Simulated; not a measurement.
# Sc2Al2O2C2, PBEsol: a self-consistent calculation at fixed positions

Program: an electronic-structure code (development build), plane waves with its own PAW datasets. The cell is strained, with displaced atoms. It was generated, and needn't be a real material.

## Input

Lengths are in Å, energies in eV and positions fractional. Keys for the starting density, mixing and convergence are left out.

```yaml
crystal:
  lattice:
    - [1.59527, 2.830749, 0.070598]
    - [-1.645735, 2.859886, 0.063653]
    - [0.038209, -1.658191, 9.968424]
  atoms:
    - { symbol: Sc, position: [0.972118, 0.990067, 0.99621] }
    - { symbol: Sc, position: [0.544311, 0.507031, 0.518685] }
    - { symbol: Al, position: [0.702275, 0.797402, 0.226511] }
    - { symbol: Al, position: [0.264889, 0.326398, 0.783202] }
    - { symbol: O, position: [0.162107, 0.141217, 0.592877] }
    - { symbol: O, position: [0.847807, 0.815997, 0.388194] }
    - { symbol: C, position: [0.575859, 0.628955, 0.851776] }
    - { symbol: C, position: [0.386608, 0.446268, 0.13703] }
kpoints:
  mp_grid: { grid: [6, 6, 2], shift: [0.0, 0.5, 0.5] }
magnetization:
  spin_polarized: false
scf:
  occupations: { method: gaussian, width: 0.0405 }
  lower_state_search: "off"
hamiltonian:
  pseudopotentials: { kind: paw }
  xc: pbesol
basis:
  ecutwfc: 420
```

## Result

- Free energy: -6893.4936 eV per cell, -861.6867 eV per atom (its zero depends on the PAW datasets)
- Energy extrapolated to zero smearing: -6893.4936 eV per cell
- Valence electrons: 48
- k-points at the start of the run: 36
- Spin: not polarised

Electrons near each atom are the smooth valence density's integral over a sphere (radii in Å: Sc 1.40, Al 1.40, O 0.95, C 1.06). The spheres may overlap, only waves up to 11 Å⁻¹ are summed, and the values aren't ionic charges.

| Atom | Electrons |
|---|---|
| Sc 1 | 9.99 |
| Sc 2 | 10.30 |
| Al 3 | 3.54 |
| Al 4 | 3.07 |
| O 5 | 5.85 |
| O 6 | 5.78 |
| C 7 | 3.97 |
| C 8 | 3.89 |

Long-wave Fourier components of the smooth valence density, as its integral over the cell times exp(-iG·r), in electrons:

| h k l | d, Å | Re | Im |
|---|---|---|---|
| 0 0 1 | 10.005 | -3.43 | 0.98 |
| 0 0 2 | 5.002 | 15.5 | -1.08 |
| 0 0 3 | 3.335 | -2.12 | 2.89 |
| 0 1 0 | 2.830 | 0.60 | 2.23 |
| 1 1 0 | 2.817 | 9.16 | -0.87 |
| 1 1 -1 | 2.817 | -3.90 | 2.72 |
| 1 0 0 | 2.789 | 0.98 | 2.08 |
| 0 1 -1 | 2.778 | 2.73 | 0.45 |
| 1 0 -1 | 2.733 | 2.55 | 0.58 |
| 0 1 1 | 2.671 | 8.49 | 0.31 |
| 1 0 1 | 2.642 | 7.66 | -1.67 |
| 1 1 1 | 2.618 | 11.5 | 4.87 |
| 1 1 -2 | 2.617 | 13.6 | 1.17 |
| 0 1 -2 | 2.546 | 10.5 | -1.68 |

This state isn't known to be the ground state.
